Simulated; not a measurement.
# Ag2P2Eu2, PBE +U: a self-consistent calculation at fixed positions

Program: an electronic-structure code (development build), plane waves with its own PAW datasets. The cell is strained, with displaced atoms. It was generated, and needn't be a real material.

## Input

Lengths are in Å, energies in eV and positions fractional. Keys for the starting density, mixing and convergence are left out.

```yaml
crystal:
  lattice:
    - [2.225241, 3.93355, -0.030621]
    - [-2.126353, 3.876457, -0.004856]
    - [-0.047232, -0.037549, 8.328004]
  atoms:
    - { symbol: Ag, position: [0.347721, 0.328862, 0.750098] }
    - { symbol: Ag, position: [0.652449, 0.634914, 0.243351] }
    - { symbol: P, position: [0.382884, 0.321127, 0.2498] }
    - { symbol: P, position: [0.676446, 0.65939, 0.761656] }
    - { symbol: Eu, position: [0.002121, 0.99468, 0.006689] }
    - { symbol: Eu, position: [0.028928, 0.979768, 0.507626] }
kpoints:
  mp_grid: { grid: [5, 5, 2], shift: [0.0, 0.5, 0.0] }
magnetization:
  spin_polarized: true
scf:
  occupations: { method: gaussian, width: 0.0257 }
hamiltonian:
  pseudopotentials: { kind: paw }
  xc: pbe
  hubbard:
    projectors: all-electron-ortho-atomic
    sites: [{ species: Eu, l: f, u_eff: 2.56 }]
basis:
  ecutwfc: 420
```

## Result

- Free energy: -34229.4777 eV per cell, -5704.9129 eV per atom (its zero depends on the PAW datasets)
- Energy extrapolated to zero smearing: -34229.4775 eV per cell
- Valence electrons: 82
- k-points at the start of the run: 26
- Spin: collinear
- Total spin moment of the cell: about 14.0 μB

Electrons near each atom are the smooth valence density's integral over a sphere (radii in Å: Ag 1.40, P 1.39, Eu 1.40). The spheres may overlap, only waves up to 11 Å⁻¹ are summed, and the values aren't ionic charges. The spin moments are the program's own, from other spheres that don't overlap.

| Atom | Electrons | Spin moment, μB |
|---|---|---|
| Ag 1 | 18.18 | -0.01 |
| Ag 2 | 18.25 | -0.01 |
| P 3 | 4.58 | -0.05 |
| P 4 | 4.48 | -0.05 |
| Eu 5 | 14.82 | 6.86 |
| Eu 6 | 14.80 | 6.88 |

Long-wave Fourier components of the smooth valence density, as its integral over the cell times exp(-iG·r), in electrons:

| h k l | d, Å | Re | Im |
|---|---|---|---|
| 0 0 1 | 8.327 | 1.11 | 0.09 |
| 0 0 2 | 4.164 | -11.9 | -3.03 |
| 1 1 0 | 3.904 | 11.4 | -1.24 |
| 1 0 0 | 3.842 | 3.05 | -1.64 |
| 0 1 0 | 3.759 | 3.91 | -0.21 |
| 1 1 -1 | 3.547 | 21.4 | 3.61 |
| 1 1 1 | 3.523 | -21.8 | -3.38 |
| 1 0 -1 | 3.508 | -19.3 | 1.72 |
| 1 0 1 | 3.470 | 18.8 | 3.21 |
| 0 1 1 | 3.434 | 17.9 | 1.93 |
| 0 1 -1 | 3.419 | -18.6 | -2.81 |
| 1 1 -2 | 2.861 | 29.0 | 1.97 |
| 1 0 -2 | 2.844 | 33.7 | -0.92 |
| 1 1 2 | 2.835 | 27.0 | -1.17 |

This state isn't known to be the ground state.
